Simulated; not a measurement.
# Mn4Ir4, a composed functional: a self-consistent calculation at fixed positions

Program: an electronic-structure code (development build), plane waves with its own PAW datasets. The cell is a known structure type with other elements put in, at an estimated volume. It was generated, and needn't be a real material.

## Input

Lengths are in Å, energies in eV and positions fractional. Keys for the starting density, mixing and convergence are left out.

```yaml
crystal:
  lattice:
    - [4.443494, 0.0, 0.0]
    - [0.0, 4.443494, 0.0]
    - [0.0, 0.0, 4.443494]
  atoms:
    - { symbol: Mn, position: [0.138, 0.138, 0.138] }
    - { symbol: Mn, position: [0.362, 0.862, 0.638] }
    - { symbol: Mn, position: [0.638, 0.362, 0.862] }
    - { symbol: Mn, position: [0.862, 0.638, 0.362] }
    - { symbol: Ir, position: [0.846, 0.846, 0.846] }
    - { symbol: Ir, position: [0.654, 0.154, 0.346] }
    - { symbol: Ir, position: [0.346, 0.654, 0.154] }
    - { symbol: Ir, position: [0.154, 0.346, 0.654] }
kpoints:
  mp_grid: { grid: [3, 3, 3], shift: [0, 0, 0] }
magnetization:
  spin_polarized: false
scf:
  occupations: { method: cold, width: 0.0124 }
hamiltonian:
  pseudopotentials: { kind: paw }
  xc: { preset: r2scan0, exx: 0.339 }
basis:
  ecutwfc: 500
```

## Result

The hybrid ran on the mesh above. Its free energy and density were then corrected to a 4×4×4 mesh, by adding the change that an r2SCAN run showed between the two meshes.

- Free energy: -63364.3261 eV per cell, -7920.5408 eV per atom (its zero depends on the PAW datasets)
- Valence electrons: 128
- k-points at the start of the run: 4
- Spin: not polarised

Electrons near each atom are the smooth valence density's integral over a sphere (radii in Å: Mn 1.40, Ir 1.40). The spheres may overlap, only waves up to 11 Å⁻¹ are summed, and the values aren't ionic charges.

| Atom | Electrons |
|---|---|
| Mn 1 | 16.06 |
| Mn 2 | 16.06 |
| Mn 3 | 16.06 |
| Mn 4 | 16.06 |
| Ir 5 | 16.87 |
| Ir 6 | 16.87 |
| Ir 7 | 16.87 |
| Ir 8 | 16.87 |

Long-wave Fourier components of the smooth valence density, as its integral over the cell times exp(-iG·r), in electrons:

| h k l | d, Å | Re | Im |
|---|---|---|---|
| 0 1 1 | 3.142 | 0.00 | -1.80 |
| 0 1 -1 | 3.142 | 0.00 | -1.80 |
| 1 0 1 | 3.142 | 0.00 | -1.80 |
| 1 0 -1 | 3.142 | 0.00 | 1.80 |
| 1 1 0 | 3.142 | 0.00 | -1.80 |
| 1 -1 0 | 3.142 | 0.00 | -1.80 |
| 1 1 1 | 2.566 | 16.2 | -2.09 |
| 1 1 -1 | 2.566 | 16.2 | 2.09 |
| 1 -1 1 | 2.566 | 16.2 | 2.09 |
| 1 -1 -1 | 2.566 | 16.2 | -2.09 |
| 0 0 2 | 2.222 | -15.0 | 0.00 |
| 0 2 0 | 2.222 | -15.0 | 0.00 |
| 2 0 0 | 2.222 | -15.0 | 0.00 |
| 0 1 2 | 1.987 | 0.00 | -7.00 |

This state isn't known to be the ground state.
